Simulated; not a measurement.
# In3N3Sc9, r2SCAN: a self-consistent calculation at fixed positions

Program: an electronic-structure code (development build), plane waves with its own PAW datasets. The cell is a slab in vacuum. It was generated, and needn't be a real material.

## Input

Lengths are in Å, energies in eV and positions fractional. Keys for the starting density, mixing and convergence are left out.

```yaml
crystal:
  lattice:
    - [4.460055, 0.0, 0.0]
    - [-0.026708, 4.464243, 0.0]
    - [0.0, 0.0, 25.253347]
  atoms:
    - { symbol: In, position: [0.018097, 0.980188, 0.043995] }
    - { symbol: In, position: [0.011096, 0.995501, 0.223225] }
    - { symbol: In, position: [0.026306, 0.006678, 0.397584] }
    - { symbol: "N", position: [0.496394, 0.499849, 0.136661] }
    - { symbol: "N", position: [0.491252, 0.490262, 0.304792] }
    - { symbol: "N", position: [0.527726, 0.522459, 0.490576] }
    - { symbol: Sc, position: [0.502971, 0.994216, 0.134355] }
    - { symbol: Sc, position: [0.493873, 0.993241, 0.310933] }
    - { symbol: Sc, position: [0.497378, 0.018454, 0.489696] }
    - { symbol: Sc, position: [0.482855, 0.483922, 0.045585] }
    - { symbol: Sc, position: [0.497209, 0.508323, 0.220018] }
    - { symbol: Sc, position: [0.500381, 0.496528, 0.403089] }
    - { symbol: Sc, position: [0.98538, 0.509203, 0.134746] }
    - { symbol: Sc, position: [0.007589, 0.504978, 0.30795] }
    - { symbol: Sc, position: [0.989461, 0.484089, 0.491507] }
kpoints:
  mp_grid: { grid: [4, 4, 1], shift: [0.5, 0.0, 0.0] }
magnetization:
  spin_polarized: false
scf:
  occupations: { method: fermi_dirac }
  lower_state_search: "off"
hamiltonian:
  pseudopotentials: { kind: paw }
  xc: r2scan
basis:
  ecutwfc: 500
```

## Result

- Free energy: -37270.2406 eV per cell, -2484.6827 eV per atom (its zero depends on the PAW datasets)
- Energy extrapolated to zero smearing: -37270.1135 eV per cell
- Valence electrons: 153
- k-points at the start of the run: 8
- Spin: not polarised

Electrons near each atom are the smooth valence density's integral over a sphere (radii in Å: In 1.40, N 1.02, Sc 1.40). The spheres may overlap, only waves up to 11 Å⁻¹ are summed, and the values aren't ionic charges.

| Atom | Electrons |
|---|---|
| In 1 | 11.54 |
| In 2 | 11.69 |
| In 3 | 11.65 |
| N 4 | 4.98 |
| N 5 | 4.93 |
| N 6 | 4.89 |
| Sc 7 | 9.66 |
| Sc 8 | 9.65 |
| Sc 9 | 9.55 |
| Sc 10 | 9.40 |
| Sc 11 | 9.80 |
| Sc 12 | 9.57 |
| Sc 13 | 9.66 |
| Sc 14 | 9.66 |
| Sc 15 | 9.59 |

Long-wave Fourier components of the smooth valence density, as its integral over the cell times exp(-iG·r), in electrons:

| h k l | d, Å | Re | Im |
|---|---|---|---|
| 0 0 1 | 25.253 | -10.8 | -90.6 |
| 0 0 2 | 12.627 | 8.35 | -3.66 |
| 0 0 3 | 8.418 | -12.6 | -25.7 |
| 0 0 4 | 6.313 | 10.3 | -4.95 |
| 0 0 5 | 5.051 | -14.8 | -12.5 |
| 0 1 0 | 4.464 | -7.22 | 0.52 |
| 1 0 0 | 4.460 | -7.40 | -3.46 |
| 0 1 1 | 4.396 | 4.72 | 6.57 |
| 0 1 -1 | 4.396 | 2.17 | -1.47 |
| 1 0 1 | 4.392 | 1.20 | 3.13 |
| 1 0 -1 | 4.392 | 6.36 | -5.25 |
| 0 1 2 | 4.209 | 1.58 | 0.28 |
| 0 1 -2 | 4.209 | -1.76 | -4.08 |
| 0 0 6 | 4.209 | 13.2 | -1.27 |

This state isn't known to be the ground state.
